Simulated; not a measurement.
# EuF2O2SeNd2, r2SCAN: a self-consistent calculation at fixed positions

Program: an electronic-structure code (development build), plane waves with its own PAW datasets. The cell is a stack of two films. It was generated, and needn't be a real material.

## Input

Lengths are in Å, energies in eV and positions fractional. Keys for the starting density, mixing and convergence are left out.

```yaml
crystal:
  lattice:
    - [3.917088, -0.011702, 0.046164]
    - [1.94841, 3.378913, 0.02709]
    - [0.121287, 0.012158, 10.577341]
  atoms:
    - { symbol: Eu, position: [0.137418, 0.262818, 0.15287], spin: 7.0 }
    - { symbol: F, position: [0.491672, 0.570096, 0.240941] }
    - { symbol: F, position: [0.749996, 0.96415, 0.091043] }
    - { symbol: O, position: [0.133391, 0.108138, 0.834682] }
    - { symbol: O, position: [0.540855, 0.344237, 0.645421] }
    - { symbol: Se, position: [0.817321, 0.726207, 0.404082] }
    - { symbol: Nd, position: [0.285087, 0.01601, 0.606716], spin: 3.0 }
    - { symbol: Nd, position: [0.496112, 0.429482, 0.881985], spin: 3.0 }
kpoints:
  mp_grid: { grid: [5, 5, 2], shift: [0.0, 0.0, 0.0] }
magnetization:
  spin_polarized: true
scf:
  occupations: { method: fermi_dirac }
hamiltonian:
  pseudopotentials: { kind: paw }
  xc: r2scan
basis:
  ecutwfc: 500
```

## Result

- Free energy: -31718.2124 eV per cell, -3964.7766 eV per atom (its zero depends on the PAW datasets)
- Energy extrapolated to zero smearing: -31718.1369 eV per cell
- Valence electrons: 87
- k-points at the start of the run: 26
- Spin: collinear
- Total spin moment of the cell: about 13.1 μB

Electrons near each atom are the smooth valence density's integral over a sphere (radii in Å: Eu 1.40, F 0.96, O 0.95, Se 1.40, Nd 1.40). The spheres may overlap, only waves up to 11 Å⁻¹ are summed, and the values aren't ionic charges. The spin moments are the program's own, from other spheres that don't overlap.

| Atom | Electrons | Spin moment, μB |
|---|---|---|
| Eu 1 | 14.89 | 6.42 |
| F 2 | 6.75 | -0.03 |
| F 3 | 6.79 | 0.00 |
| O 4 | 5.74 | -0.05 |
| O 5 | 5.77 | -0.05 |
| Se 6 | 15.00 | -0.24 |
| Nd 7 | 11.73 | 2.76 |
| Nd 8 | 11.75 | 3.27 |

Long-wave Fourier components of the smooth valence density, as its integral over the cell times exp(-iG·r), in electrons:

| h k l | d, Å | Re | Im |
|---|---|---|---|
| 0 0 1 | 10.575 | 1.23 | -5.97 |
| 0 0 2 | 5.288 | -4.26 | -6.52 |
| 0 0 3 | 3.525 | -11.7 | 0.93 |
| 1 0 0 | 3.399 | -4.80 | -1.94 |
| 0 1 0 | 3.385 | -0.55 | -6.58 |
| 1 1 0 | 3.381 | -7.53 | -4.95 |
| 1 0 1 | 3.254 | 8.88 | -14.9 |
| 1 1 1 | 3.240 | 9.37 | 16.6 |
| 0 1 1 | 3.226 | 7.79 | -10.0 |
| 0 1 -1 | 3.221 | -11.0 | -19.8 |
| 1 0 -1 | 3.218 | -8.86 | 3.69 |
| 1 1 -1 | 3.201 | 6.67 | -12.6 |
| 1 0 2 | 2.884 | -9.07 | 9.10 |
| 1 1 2 | 2.876 | -12.7 | 10.1 |

This state isn't known to be the ground state. An open f shell has many self-consistent states, and a run often ends in a higher one.
